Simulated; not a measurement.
# As4Nb5Pd4, r2SCAN: a self-consistent calculation at fixed positions

Program: an electronic-structure code (development build), plane waves with its own PAW datasets. The cell is strained, with displaced atoms. It was generated, and needn't be a real material.

## Input

Lengths are in Å, energies in eV and positions fractional. Keys for the starting density, mixing and convergence are left out.

```yaml
crystal:
  lattice:
    - [-0.009791, -0.009913, 3.666467]
    - [5.028323, -5.037633, 1.833402]
    - [5.040749, 5.040268, -1.860411]
  atoms:
    - { symbol: As, position: [0.25645, 0.825825, 0.31381] }
    - { symbol: As, position: [0.123786, 0.686522, 0.820193] }
    - { symbol: As, position: [0.742116, 0.172783, 0.666732] }
    - { symbol: As, position: [0.918045, 0.294549, 0.1558] }
    - { symbol: Nb, position: [0.356919, 0.898629, 0.690921] }
    - { symbol: Nb, position: [0.291019, 0.303687, 0.951265] }
    - { symbol: Nb, position: [0.618324, 0.059258, 0.302901] }
    - { symbol: Nb, position: [0.657643, 0.696244, 0.054544] }
    - { symbol: Pd, position: [0.100462, 0.288572, 0.5028] }
    - { symbol: Pd, position: [0.466829, 0.499573, 0.300268] }
    - { symbol: Pd, position: [0.876007, 0.710189, 0.511395] }
    - { symbol: Pd, position: [0.573606, 0.511444, 0.710975] }
    - { symbol: Nb, position: [0.978592, 0.999255, 0.005483] }
kpoints:
  mp_grid: { grid: [5, 3, 3], shift: [0.0, 0.5, 0.5] }
magnetization:
  spin_polarized: false
scf:
  occupations: { method: fermi_dirac }
  lower_state_search: "off"
hamiltonian:
  pseudopotentials: { kind: paw }
  xc: r2scan
basis:
  ecutwfc: 500
```

## Result

- Free energy: -70220.6703 eV per cell, -5401.5900 eV per atom (its zero depends on the PAW datasets)
- Energy extrapolated to zero smearing: -70220.5834 eV per cell
- Valence electrons: 197
- k-points at the start of the run: 23
- Spin: not polarised

Electrons near each atom are the smooth valence density's integral over a sphere (radii in Å: As 1.40, Nb 1.40, Pd 1.40). The spheres may overlap, only waves up to 11 Å⁻¹ are summed, and the values aren't ionic charges.

| Atom | Electrons |
|---|---|
| As 1 | 15.08 |
| As 2 | 15.68 |
| As 3 | 14.85 |
| As 4 | 15.21 |
| Nb 5 | 11.74 |
| Nb 6 | 11.70 |
| Nb 7 | 11.69 |
| Nb 8 | 11.69 |
| Pd 9 | 17.85 |
| Pd 10 | 17.80 |
| Pd 11 | 18.06 |
| Pd 12 | 18.02 |
| Nb 13 | 11.90 |

Long-wave Fourier components of the smooth valence density, as its integral over the cell times exp(-iG·r), in electrons:

| h k l | d, Å | Re | Im |
|---|---|---|---|
| 0 0 1 | 7.121 | -15.6 | 1.12 |
| 0 1 0 | 7.118 | -13.8 | 3.32 |
| 0 1 1 | 5.035 | -1.14 | -5.79 |
| 0 1 -1 | 5.034 | 9.92 | 2.11 |
| 0 0 2 | 3.561 | -11.9 | -5.66 |
| 0 2 0 | 3.559 | -23.1 | -1.82 |
| 1 1 -1 | 3.451 | 16.0 | -1.13 |
| 1 0 -1 | 3.451 | 3.13 | -5.20 |
| 1 1 0 | 3.439 | 21.2 | -7.38 |
| 1 0 0 | 3.439 | 2.57 | 1.37 |
| 0 1 2 | 3.184 | -10.6 | -8.82 |
| 0 1 -2 | 3.184 | 23.4 | -4.17 |
| 0 2 1 | 3.184 | 20.8 | -2.19 |
| 0 2 -1 | 3.183 | -8.78 | 3.51 |

This state isn't known to be the ground state.
